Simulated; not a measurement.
# Bi2Zn2, PBE: a self-consistent calculation at fixed positions

Program: an electronic-structure code (development build), plane waves with its own PAW datasets. The cell is strained, with displaced atoms. It was generated, and needn't be a real material.

## Input

Lengths are in Å, energies in eV and positions fractional. Keys for the starting density, mixing and convergence are left out.

```yaml
crystal:
  lattice:
    - [2.279894, 3.948482, 0.002707]
    - [-2.283142, 3.950358, -0.002578]
    - [0.00852, 0.000119, 7.348611]
  atoms:
    - { symbol: Bi, position: [0.342951, 0.306521, 0.436266] }
    - { symbol: Bi, position: [0.741665, 0.655064, 0.884626] }
    - { symbol: Zn, position: [0.221458, 0.410341, 0.015898] }
    - { symbol: Zn, position: [0.636683, 0.582279, 0.532221] }
kpoints:
  mp_grid: { grid: [5, 5, 3], shift: [0.5, 0.5, 0.5] }
magnetization:
  spin_polarized: false
scf:
  occupations: { method: fermi_dirac }
  lower_state_search: "off"
hamiltonian:
  pseudopotentials: { kind: paw }
  xc: pbe
basis:
  ecutwfc: 420
```

## Result

- Free energy: -31427.7358 eV per cell, -7856.9340 eV per atom (its zero depends on the PAW datasets)
- Energy extrapolated to zero smearing: -31427.6866 eV per cell
- Valence electrons: 54
- k-points at the start of the run: 38
- Spin: not polarised

Electrons near each atom are the smooth valence density's integral over a sphere (radii in Å: Bi 1.40, Zn 1.40). The spheres may overlap, only waves up to 11 Å⁻¹ are summed, and the values aren't ionic charges.

| Atom | Electrons |
|---|---|
| Bi 1 | 12.89 |
| Bi 2 | 13.09 |
| Zn 3 | 11.47 |
| Zn 4 | 11.34 |

Long-wave Fourier components of the smooth valence density, as its integral over the cell times exp(-iG·r), in electrons:

| h k l | d, Å | Re | Im |
|---|---|---|---|
| 0 0 1 | 7.349 | -2.13 | 4.74 |
| 0 1 0 | 3.953 | -25.5 | -1.46 |
| 1 0 0 | 3.950 | -10.6 | -0.49 |
| 1 1 0 | 3.949 | -18.5 | -0.35 |
| 0 0 2 | 3.674 | 25.4 | 10.8 |
| 0 1 -1 | 3.484 | 8.90 | 7.33 |
| 1 0 1 | 3.482 | 0.49 | -1.48 |
| 1 1 1 | 3.479 | 0.62 | 2.70 |
| 1 1 -1 | 3.479 | -17.3 | 6.20 |
| 0 1 1 | 3.478 | -10.5 | 1.33 |
| 1 0 -1 | 3.476 | 22.9 | -2.04 |
| 0 1 -2 | 2.694 | -14.7 | -2.78 |
| 1 0 2 | 2.693 | -7.80 | -6.64 |
| 1 1 2 | 2.690 | -9.06 | -5.99 |

This state isn't known to be the ground state.
